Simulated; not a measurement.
# S4I2Se, r2SCAN: a self-consistent calculation at fixed positions

Program: an electronic-structure code (development build), plane waves with its own PAW datasets. The cell is a crystal's, with a point defect. It was generated, and needn't be a real material.

## Input

Lengths are in Å, energies in eV and positions fractional. Keys for the starting density, mixing and convergence are left out.

```yaml
crystal:
  lattice:
    - [4.524848, -0.000627, -0.100384]
    - [-0.000627, 4.636893, 0.052036]
    - [-0.204808, 0.106166, 8.889884]
  atoms:
    - { symbol: S, position: [0.059661, 0.060081, 0.013868] }
    - { symbol: S, position: [0.452429, 0.466831, 0.015456] }
    - { symbol: S, position: [0.551833, 0.07157, 0.644732] }
    - { symbol: S, position: [0.011921, 0.494541, 0.404249] }
    - { symbol: I, position: [0.477949, 0.969461, 0.262692] }
    - { symbol: I, position: [0.014212, 0.490764, 0.722153] }
    - { symbol: Se, position: [0.419205, 0.431062, 0.502901] }
kpoints:
  mp_grid: { grid: [4, 4, 2], shift: [0.0, 0.0, 0.5] }
magnetization:
  spin_polarized: false
scf:
  occupations: { method: fermi_dirac }
  lower_state_search: "off"
hamiltonian:
  pseudopotentials: { kind: paw }
  xc: r2scan
basis:
  ecutwfc: 500
```

## Result

- Free energy: -24150.4597 eV per cell, -3450.0657 eV per atom (its zero depends on the PAW datasets)
- Energy extrapolated to zero smearing: -24150.3708 eV per cell
- Valence electrons: 74
- k-points at the start of the run: 16
- Spin: not polarised

Electrons near each atom are the smooth valence density's integral over a sphere (radii in Å: S 1.32, I 1.40, Se 1.40). The spheres may overlap, only waves up to 11 Å⁻¹ are summed, and the values aren't ionic charges.

| Atom | Electrons |
|---|---|
| S 1 | 4.84 |
| S 2 | 4.85 |
| S 3 | 5.27 |
| S 4 | 5.44 |
| I 5 | 14.94 |
| I 6 | 14.95 |
| Se 7 | 15.43 |

Long-wave Fourier components of the smooth valence density, as its integral over the cell times exp(-iG·r), in electrons:

| h k l | d, Å | Re | Im |
|---|---|---|---|
| 0 0 1 | 8.881 | -16.1 | 0.28 |
| 0 1 0 | 4.636 | -12.7 | -8.19 |
| 1 0 0 | 4.521 | -11.3 | -11.1 |
| 0 0 2 | 4.441 | -3.69 | -4.48 |
| 0 1 1 | 4.149 | 17.7 | -15.7 |
| 1 0 -1 | 4.105 | 10.6 | -15.9 |
| 0 1 -1 | 4.071 | 9.17 | 23.8 |
| 1 0 1 | 3.958 | 6.92 | 22.4 |
| 0 1 2 | 3.245 | -14.6 | -6.84 |
| 1 0 -2 | 3.242 | -8.29 | -5.61 |
| 1 1 0 | 3.238 | -14.3 | 7.54 |
| 1 -1 0 | 3.236 | -10.2 | 3.21 |
| 0 1 -2 | 3.170 | -10.1 | -7.95 |
| 1 0 2 | 3.099 | -7.05 | -4.76 |

This state isn't known to be the ground state.
